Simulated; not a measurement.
# Pt2Al4, PBE: a self-consistent calculation at fixed positions

Program: an electronic-structure code (development build), plane waves with its own PAW datasets. The cell is strained, with displaced atoms. It was generated, and needn't be a real material.

## Input

Lengths are in Å, energies in eV and positions fractional. Keys for the starting density, mixing and convergence are left out.

```yaml
crystal:
  lattice:
    - [-2.908116, -0.012081, 2.815168]
    - [2.989413, 0.01909, 2.896465]
    - [0.031171, 6.07941, 0.007009]
  atoms:
    - { symbol: Pt, position: [0.041894, 0.012937, 0.985639] }
    - { symbol: Pt, position: [0.507436, 0.509375, 0.54239] }
    - { symbol: Al, position: [0.006953, 0.502883, 0.265323] }
    - { symbol: Al, position: [0.536308, 0.004699, 0.736936] }
    - { symbol: Al, position: [0.971145, 0.510935, 0.737844] }
    - { symbol: Al, position: [0.511917, 0.043462, 0.250041] }
kpoints:
  mp_grid: { grid: [5, 4, 3], shift: [0.5, 0.0, 0.0] }
magnetization:
  spin_polarized: false
scf:
  occupations: { method: fermi_dirac }
  lower_state_search: "off"
hamiltonian:
  pseudopotentials: { kind: paw }
  xc: pbe
basis:
  ecutwfc: 420
```

## Result

- Free energy: -27200.2169 eV per cell, -4533.3695 eV per atom (its zero depends on the PAW datasets)
- Energy extrapolated to zero smearing: -27200.1697 eV per cell
- Valence electrons: 48
- k-points at the start of the run: 31
- Spin: not polarised

Electrons near each atom are the smooth valence density's integral over a sphere (radii in Å: Pt 1.40, Al 1.40). The spheres may overlap, only waves up to 11 Å⁻¹ are summed, and the values aren't ionic charges.

| Atom | Electrons |
|---|---|
| Pt 1 | 17.26 |
| Pt 2 | 17.49 |
| Al 3 | 2.15 |
| Al 4 | 2.61 |
| Al 5 | 2.72 |
| Al 6 | 2.19 |

Long-wave Fourier components of the smooth valence density, as its integral over the cell times exp(-iG·r), in electrons:

| h k l | d, Å | Re | Im |
|---|---|---|---|
| 0 0 1 | 6.079 | 0.00 | 5.64 |
| 0 1 0 | 4.160 | -0.06 | -0.58 |
| 1 0 0 | 4.045 | -0.45 | -2.36 |
| 0 1 1 | 3.448 | 23.6 | -3.79 |
| 0 1 -1 | 3.419 | 24.1 | 0.43 |
| 1 0 -1 | 3.377 | 23.2 | -1.58 |
| 1 0 1 | 3.359 | 22.7 | -5.83 |
| 0 0 2 | 3.040 | 18.2 | -3.75 |
| 1 -1 0 | 2.948 | 19.4 | -1.95 |
| 1 1 0 | 2.855 | 18.6 | -4.42 |
| 1 -1 -1 | 2.663 | 0.12 | -5.15 |
| 1 -1 1 | 2.642 | 0.33 | 1.58 |
| 1 1 1 | 2.586 | 0.47 | 1.03 |
| 1 1 -1 | 2.582 | -0.72 | -5.32 |

This state isn't known to be the ground state.
